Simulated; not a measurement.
# YHfFe2O5In2Yb2, a composed functional: a self-consistent calculation at fixed positions

Program: an electronic-structure code (development build), plane waves with its own PAW datasets. The cell is a stack of two films. It was generated, and needn't be a real material.

## Input

Lengths are in Å, energies in eV and positions fractional. Keys for the starting density, mixing and convergence are left out.

```yaml
crystal:
  lattice:
    - [3.903791, 0.0023, 0.056182]
    - [-0.002306, -3.788649, 0.08387]
    - [0.230222, -0.342825, 16.18583]
  atoms:
    - { symbol: "Y", position: [0.287075, 0.948784, 0.165591] }
    - { symbol: Hf, position: [0.352842, 0.979727, 0.406329] }
    - { symbol: Fe, position: [0.825557, 0.418332, 0.067337] }
    - { symbol: Fe, position: [0.788349, 0.386819, 0.282607] }
    - { symbol: O, position: [0.805605, 0.51794, 0.381467] }
    - { symbol: O, position: [0.27644, 0.493023, 0.077608] }
    - { symbol: O, position: [0.349534, 0.454307, 0.249908] }
    - { symbol: O, position: [0.835371, 0.982846, 0.085543] }
    - { symbol: O, position: [0.869698, 0.967488, 0.273235] }
    - { symbol: In, position: [0.303986, 0.112539, 0.668042] }
    - { symbol: In, position: [0.307332, 0.106841, 0.94623] }
    - { symbol: Yb, position: [0.848551, 0.606575, 0.561965] }
    - { symbol: Yb, position: [0.817429, 0.578663, 0.814439] }
kpoints:
  mp_grid: { grid: [5, 5, 2], shift: [0.5, 0.0, 0.5] }
magnetization:
  spin_polarized: false
scf:
  occupations: { method: fermi_dirac, width: 0.0164 }
  lower_state_search: standard
hamiltonian:
  pseudopotentials: { kind: paw }
  xc: { exchange: r2scan, correlation: pbesol }
total_charge: 2
basis:
  ecutwfc: 500
```

## Result

- Free energy: -70340.0714 eV per cell, -5410.7747 eV per atom (its zero depends on the PAW datasets)
- Energy extrapolated to zero smearing: -70340.0652 eV per cell
- Valence electrons: 171
- k-points at the start of the run: 25
- Spin: not polarised

Electrons near each atom are the smooth valence density's integral over a sphere (radii in Å: Y 1.40, Hf 1.40, Fe 1.40, O 0.95, In 1.40, Yb 1.40). The spheres may overlap, only waves up to 11 Å⁻¹ are summed, and the values aren't ionic charges.

| Atom | Electrons |
|---|---|
| Y 1 | 8.90 |
| Hf 2 | 23.32 |
| Fe 3 | 16.70 |
| Fe 4 | 17.53 |
| O 5 | 5.66 |
| O 6 | 5.73 |
| O 7 | 5.72 |
| O 8 | 5.82 |
| O 9 | 5.80 |
| In 10 | 11.35 |
| In 11 | 11.19 |
| Yb 12 | 21.88 |
| Yb 13 | 21.85 |

Long-wave Fourier components of the smooth valence density, as its integral over the cell times exp(-iG·r), in electrons:

| h k l | d, Å | Re | Im |
|---|---|---|---|
| 0 0 1 | 16.169 | -6.35 | -21.1 |
| 0 0 2 | 8.085 | -0.45 | 3.75 |
| 0 0 3 | 5.390 | 3.11 | -8.09 |
| 0 0 4 | 4.042 | -13.8 | -33.7 |
| 1 0 0 | 3.903 | 11.6 | 20.1 |
| 1 0 1 | 3.819 | -0.82 | 9.33 |
| 0 1 0 | 3.786 | -16.7 | -0.75 |
| 1 0 -1 | 3.769 | 10.9 | -5.42 |
| 0 1 1 | 3.722 | -20.9 | -25.8 |
| 0 1 -1 | 3.651 | 4.50 | -3.71 |
| 1 0 2 | 3.555 | 1.95 | -21.9 |
| 0 1 2 | 3.487 | 5.58 | 14.5 |
| 1 0 -2 | 3.476 | -3.25 | 3.42 |
| 0 1 -2 | 3.373 | 9.77 | -5.10 |

This state isn't known to be the ground state.
